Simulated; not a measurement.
# S2IrRb2, PBE: a self-consistent calculation at fixed positions

Program: an electronic-structure code (development build), plane waves with its own PAW datasets. The cell is a known structure type with other elements put in, then strained and with its atoms displaced. It was generated, and needn't be a real material.

## Input

Lengths are in Å, energies in eV and positions fractional. Keys for the starting density, mixing and convergence are left out.

```yaml
crystal:
  lattice:
    - [-0.016737, -0.022175, 3.596499]
    - [4.791079, -3.556688, 1.797886]
    - [4.845949, 3.608035, -1.843269]
  atoms:
    - { symbol: S, position: [0.735805, 0.799297, 0.201053] }
    - { symbol: S, position: [0.304753, 0.222193, 0.780751] }
    - { symbol: Ir, position: [0.017179, 0.995883, 0.988388] }
    - { symbol: Rb, position: [0.492796, 0.694741, 0.677243] }
    - { symbol: Rb, position: [0.500751, 0.30736, 0.320403] }
kpoints:
  mp_grid: { grid: [6, 3, 3], shift: [0.0, 0.0, 0.0] }
magnetization:
  spin_polarized: false
scf:
  occupations: { method: fermi_dirac }
  lower_state_search: "off"
hamiltonian:
  pseudopotentials: { kind: paw }
  xc: pbe
basis:
  ecutwfc: 420
```

## Result

- Free energy: -20277.5494 eV per cell, -4055.5099 eV per atom (its zero depends on the PAW datasets)
- Energy extrapolated to zero smearing: -20277.5028 eV per cell
- Valence electrons: 47
- k-points at the start of the run: 28
- Spin: not polarised

Electrons near each atom are the smooth valence density's integral over a sphere (radii in Å: S 1.32, Ir 1.40, Rb 1.40). The spheres may overlap, only waves up to 11 Å⁻¹ are summed, and the values aren't ionic charges.

| Atom | Electrons |
|---|---|
| S 1 | 5.54 |
| S 2 | 5.48 |
| Ir 3 | 16.12 |
| Rb 4 | 7.50 |
| Rb 5 | 7.50 |

Long-wave Fourier components of the smooth valence density, as its integral over the cell times exp(-iG·r), in electrons:

| h k l | d, Å | Re | Im |
|---|---|---|---|
| 0 0 1 | 5.767 | 10.9 | 1.17 |
| 0 1 0 | 5.709 | 12.0 | 0.25 |
| 0 1 1 | 4.818 | 13.6 | 1.26 |
| 0 1 -1 | 3.571 | 15.7 | 0.07 |
| 1 0 -1 | 3.380 | 8.56 | -0.77 |
| 1 1 0 | 3.359 | 8.29 | 0.40 |
| 1 1 -1 | 3.228 | -0.02 | -1.31 |
| 1 0 0 | 3.196 | 0.38 | -1.20 |
| 0 1 2 | 2.941 | 18.3 | 1.75 |
| 0 2 1 | 2.918 | 17.9 | 1.06 |
| 0 0 2 | 2.884 | 0.22 | 0.80 |
| 0 2 0 | 2.854 | -0.74 | 1.14 |
| 1 0 -2 | 2.698 | 12.1 | -1.94 |
| 1 -1 -1 | 2.668 | 12.8 | -1.62 |

This state isn't known to be the ground state.
